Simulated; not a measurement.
# Sc8Pt24, a composed functional: a self-consistent calculation at fixed positions

Program: an electronic-structure code (development build), plane waves with its own PAW datasets. The cell is strained, with displaced atoms. It was generated, and needn't be a real material.

## Input

Lengths are in Å, energies in eV and positions fractional. Keys for the starting density, mixing and convergence are left out.

```yaml
crystal:
  lattice:
    - [8.046089, 0.023616, -0.008319]
    - [4.042502, 8.079212, 4.00703]
    - [-0.008319, 0.008337, 8.005704]
  atoms:
    - { symbol: Sc, position: [0.998945, 0.994603, 0.006768] }
    - { symbol: Sc, position: [0.513819, 0.989757, 0.003439] }
    - { symbol: Sc, position: [0.491785, 0.005415, 0.487149] }
    - { symbol: Sc, position: [0.232912, 0.502641, 0.267059] }
    - { symbol: Sc, position: [0.00773, 0.997981, 0.506879] }
    - { symbol: Sc, position: [0.738298, 0.505507, 0.270054] }
    - { symbol: Sc, position: [0.758668, 0.497111, 0.760438] }
    - { symbol: Sc, position: [0.256258, 0.490286, 0.76669] }
    - { symbol: Pt, position: [0.371516, 0.241074, 0.118018] }
    - { symbol: Pt, position: [0.876933, 0.241457, 0.126448] }
    - { symbol: Pt, position: [0.87016, 0.239164, 0.629025] }
    - { symbol: Pt, position: [0.617419, 0.758273, 0.366053] }
    - { symbol: Pt, position: [0.375236, 0.255467, 0.625458] }
    - { symbol: Pt, position: [0.115599, 0.755029, 0.358955] }
    - { symbol: Pt, position: [0.121586, 0.756421, 0.874595] }
    - { symbol: Pt, position: [0.596403, 0.775417, 0.869895] }
    - { symbol: Pt, position: [0.257064, 0.014858, 0.226676] }
    - { symbol: Pt, position: [0.984454, 0.515982, 0.995142] }
    - { symbol: Pt, position: [0.749539, 0.001706, 0.269251] }
    - { symbol: Pt, position: [0.753579, 0.004582, 0.750265] }
    - { symbol: Pt, position: [0.492317, 0.502009, 0.990438] }
    - { symbol: Pt, position: [0.510934, 0.493633, 0.502688] }
    - { symbol: Pt, position: [0.240137, 0.006766, 0.74869] }
    - { symbol: Pt, position: [0.010357, 0.487063, 0.512583] }
    - { symbol: Pt, position: [0.626762, 0.25299, 0.371636] }
    - { symbol: Pt, position: [0.390037, 0.746852, 0.135162] }
    - { symbol: Pt, position: [0.12598, 0.265996, 0.37707] }
    - { symbol: Pt, position: [0.167219, 0.225362, 0.894161] }
    - { symbol: Pt, position: [0.871152, 0.741682, 0.135177] }
    - { symbol: Pt, position: [0.865288, 0.758671, 0.620864] }
    - { symbol: Pt, position: [0.624104, 0.248798, 0.880992] }
    - { symbol: Pt, position: [0.375624, 0.754541, 0.624879] }
kpoints:
  mp_grid: { grid: [3, 3, 3], shift: [0.5, 0.5, 0.5] }
magnetization:
  spin_polarized: false
scf:
  occupations: { method: fermi_dirac }
  lower_state_search: "off"
hamiltonian:
  pseudopotentials: { kind: paw }
  xc:
    exchange: { pbe: { weight: 1.0, kappa: 1.199, mu: 0.1831 } }
    correlation: pbesol
basis:
  ecutwfc: 420
```

## Result

- Free energy: -316780.3527 eV per cell, -9899.3860 eV per atom (its zero depends on the PAW datasets)
- Energy extrapolated to zero smearing: -316779.9772 eV per cell
- Valence electrons: 520
- k-points at the start of the run: 14
- Spin: not polarised

Electrons near each atom are the smooth valence density's integral over a sphere (radii in Å: Sc 1.40, Pt 1.40). The spheres may overlap, only waves up to 11 Å⁻¹ are summed, and the values aren't ionic charges.

| Atom | Electrons |
|---|---|
| Sc 1 | 9.78 |
| Sc 2 | 9.97 |
| Sc 3 | 9.79 |
| Sc 4 | 9.82 |
| Sc 5 | 9.76 |
| Sc 6 | 9.83 |
| Sc 7 | 9.65 |
| Sc 8 | 9.76 |
| Pt 9 | 17.17 |
| Pt 10 | 16.99 |
| Pt 11 | 17.08 |
| Pt 12 | 17.10 |
| Pt 13 | 17.09 |
| Pt 14 | 17.01 |
| Pt 15 | 17.02 |
| Pt 16 | 17.07 |
| Pt 17 | 17.19 |
| Pt 18 | 16.99 |
| Pt 19 | 17.09 |
| Pt 20 | 17.06 |
| Pt 21 | 16.99 |
| Pt 22 | 17.05 |
| Pt 23 | 17.09 |
| Pt 24 | 17.07 |
| Pt 25 | 17.04 |
| Pt 26 | 17.09 |
| Pt 27 | 17.06 |
| Pt 28 | 17.22 |
| Pt 29 | 17.08 |
| Pt 30 | 17.01 |
| Pt 31 | 17.07 |
| Pt 32 | 17.00 |

Long-wave Fourier components of the smooth valence density, as its integral over the cell times exp(-iG·r), in electrons:

| h k l | d, Å | Re | Im |
|---|---|---|---|
| 0 1 0 | 8.063 | 8.06 | -2.48 |
| 1 1 0 | 7.216 | -5.26 | 1.43 |
| 1 0 0 | 7.183 | -5.97 | -1.51 |
| 0 1 1 | 7.177 | 7.59 | 3.35 |
| 0 0 1 | 7.165 | 1.96 | -1.96 |
| 1 0 -1 | 5.681 | -5.88 | -5.36 |
| 1 1 1 | 5.669 | -3.87 | 2.83 |
| 1 1 -1 | 4.650 | -0.43 | -8.20 |
| 1 2 1 | 4.650 | -0.81 | -0.39 |
| 1 -1 -1 | 4.638 | -0.74 | -9.61 |
| 1 0 1 | 4.625 | -0.40 | -7.83 |
| 1 2 0 | 4.482 | 3.28 | -3.92 |
| 0 2 1 | 4.467 | -6.34 | -6.33 |
| 0 1 -1 | 4.458 | 1.95 | 0.03 |

This state isn't known to be the ground state.
